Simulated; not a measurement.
# OsO2K2Br4, r2SCAN: a self-consistent calculation at fixed positions

Program: an electronic-structure code (development build), plane waves with its own PAW datasets. The cell is a known structure type with other elements put in, at an estimated volume. It was generated, and needn't be a real material.

## Input

Lengths are in Å, energies in eV and positions fractional. Keys for the starting density, mixing and convergence are left out.

```yaml
crystal:
  lattice:
    - [-3.605161, 3.605161, 4.512898]
    - [3.605161, -3.605161, 4.512898]
    - [3.605161, 3.605161, -4.512898]
  atoms:
    - { symbol: Os, position: [0.0, 0.0, 0.0] }
    - { symbol: O, position: [0.212, 0.212, 0.0] }
    - { symbol: O, position: [0.788, 0.788, 0.0] }
    - { symbol: K, position: [0.75, 0.25, 0.5] }
    - { symbol: K, position: [0.25, 0.75, 0.5] }
    - { symbol: Br, position: [0.23, 0.23, 0.46] }
    - { symbol: Br, position: [0.23, 0.77, 0.0] }
    - { symbol: Br, position: [0.77, 0.77, 0.54] }
    - { symbol: Br, position: [0.77, 0.23, 0.0] }
kpoints:
  mp_grid: { grid: [3, 3, 4], shift: [0.0, 0.0, 0.0] }
magnetization:
  spin_polarized: false
scf:
  occupations: { method: cold, width: 0.1276 }
  lower_state_search: "off"
hamiltonian:
  pseudopotentials: { kind: paw }
  xc: r2scan
basis:
  ecutwfc: 500
```

## Result

- Free energy: -26794.9351 eV per cell, -2977.2150 eV per atom (its zero depends on the PAW datasets)
- Energy extrapolated to zero smearing: -26794.9351 eV per cell
- Valence electrons: 74
- k-points at the start of the run: 14
- Spin: not polarised

Electrons near each atom are the smooth valence density's integral over a sphere (radii in Å: Os 1.40, O 0.95, K 1.40, Br 1.40). The spheres may overlap, only waves up to 11 Å⁻¹ are summed, and the values aren't ionic charges.

| Atom | Electrons |
|---|---|
| Os 1 | 15.42 |
| O 2 | 5.51 |
| O 3 | 5.51 |
| K 4 | 7.80 |
| K 5 | 7.80 |
| Br 6 | 6.29 |
| Br 7 | 6.29 |
| Br 8 | 6.29 |
| Br 9 | 6.29 |

Long-wave Fourier components of the smooth valence density, as the integral over the cell of the density times exp(-iG·r), in electrons:

| h k l | d, Å | Re | Im |
|---|---|---|---|
| 0 1 0 | 5.633 | 18.5 | 0.00 |
| 0 1 -1 | 5.633 | 18.5 | 0.00 |
| 1 0 0 | 5.633 | 18.5 | 0.00 |
| 1 0 -1 | 5.633 | 18.5 | 0.00 |
| 0 0 1 | 5.098 | 9.93 | 0.00 |
| 1 -1 0 | 5.098 | 9.93 | 0.00 |
| 1 1 -1 | 4.513 | 8.43 | 0.00 |
| 1 -1 1 | 3.605 | 17.0 | 0.00 |
| 1 -1 -1 | 3.605 | 17.0 | 0.00 |
| 0 2 -1 | 3.379 | 12.7 | 0.00 |
| 1 1 0 | 3.379 | 12.7 | 0.00 |
| 1 1 -2 | 3.379 | 12.7 | 0.00 |
| 2 0 -1 | 3.379 | 12.7 | 0.00 |
| 0 1 1 | 3.037 | 9.58 | 0.00 |

This state isn't known to be the ground state.
